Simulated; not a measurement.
# Se4HgIn2, PBE: a self-consistent calculation at fixed positions

Program: an electronic-structure code (development build), plane waves with its own PAW datasets. The cell is strained, with displaced atoms. It was generated, and needn't be a real material.

## Input

Lengths are in Å, energies in eV and positions fractional. Keys for the starting density, mixing and convergence are left out.

```yaml
crystal:
  lattice:
    - [0.031733, 5.721339, -0.106599]
    - [6.074245, 0.031733, -0.026575]
    - [3.080192, 2.98565, -6.05612]
  atoms:
    - { symbol: Se, position: [0.361611, 0.366295, 0.753489] }
    - { symbol: Se, position: [0.585438, 0.093655, 0.278218] }
    - { symbol: Se, position: [0.900021, 0.888443, 0.71036] }
    - { symbol: Se, position: [0.125952, 0.628563, 0.271567] }
    - { symbol: Hg, position: [0.013272, 0.0396, 0.982371] }
    - { symbol: In, position: [0.769521, 0.260605, 0.477291] }
    - { symbol: In, position: [0.520891, 0.510658, 0.984273] }
kpoints:
  mp_grid: { grid: [4, 4, 3], shift: [0.5, 0.5, 0.5] }
magnetization:
  spin_polarized: false
scf:
  occupations: { method: fermi_dirac }
  lower_state_search: "off"
hamiltonian:
  pseudopotentials: { kind: paw }
  xc: pbe
basis:
  ecutwfc: 420
```

## Result

- Free energy: -46887.8272 eV per cell, -6698.2610 eV per atom (its zero depends on the PAW datasets)
- Energy extrapolated to zero smearing: -46887.8270 eV per cell
- Valence electrons: 110
- k-points at the start of the run: 24
- Spin: not polarised

Electrons near each atom are the smooth valence density's integral over a sphere (radii in Å: Se 1.40, Hg 1.40, In 1.40). The spheres may overlap, only waves up to 11 Å⁻¹ are summed, and the values aren't ionic charges.

| Atom | Electrons |
|---|---|
| Se 1 | 15.22 |
| Se 2 | 14.97 |
| Se 3 | 15.02 |
| Se 4 | 15.00 |
| Hg 5 | 18.72 |
| In 6 | 11.56 |
| In 7 | 11.42 |

Long-wave Fourier components of the smooth valence density, as the integral over the cell of the density times exp(-iG·r), in electrons:

| h k l | d, Å | Re | Im |
|---|---|---|---|
| 0 0 1 | 5.986 | 9.70 | 1.37 |
| 0 1 1 | 5.436 | 5.93 | 4.57 |
| 0 1 0 | 5.398 | 8.54 | -13.0 |
| 1 0 1 | 5.235 | 4.28 | -7.77 |
| 1 0 0 | 5.088 | 7.74 | 4.98 |
| 1 1 1 | 4.186 | 14.3 | -4.18 |
| 1 -1 0 | 4.142 | 15.0 | 1.03 |
| 1 1 2 | 3.484 | 32.4 | -47.3 |
| 1 -1 1 | 3.440 | 30.7 | 51.6 |
| 1 1 0 | 3.378 | 25.6 | 37.7 |
| 1 -1 -1 | 3.373 | 31.2 | -48.0 |
| 0 1 2 | 3.349 | 9.81 | -12.7 |
| 1 0 2 | 3.331 | 8.43 | 8.41 |
| 0 1 -1 | 3.322 | 0.05 | 3.07 |

This state isn't known to be the ground state.
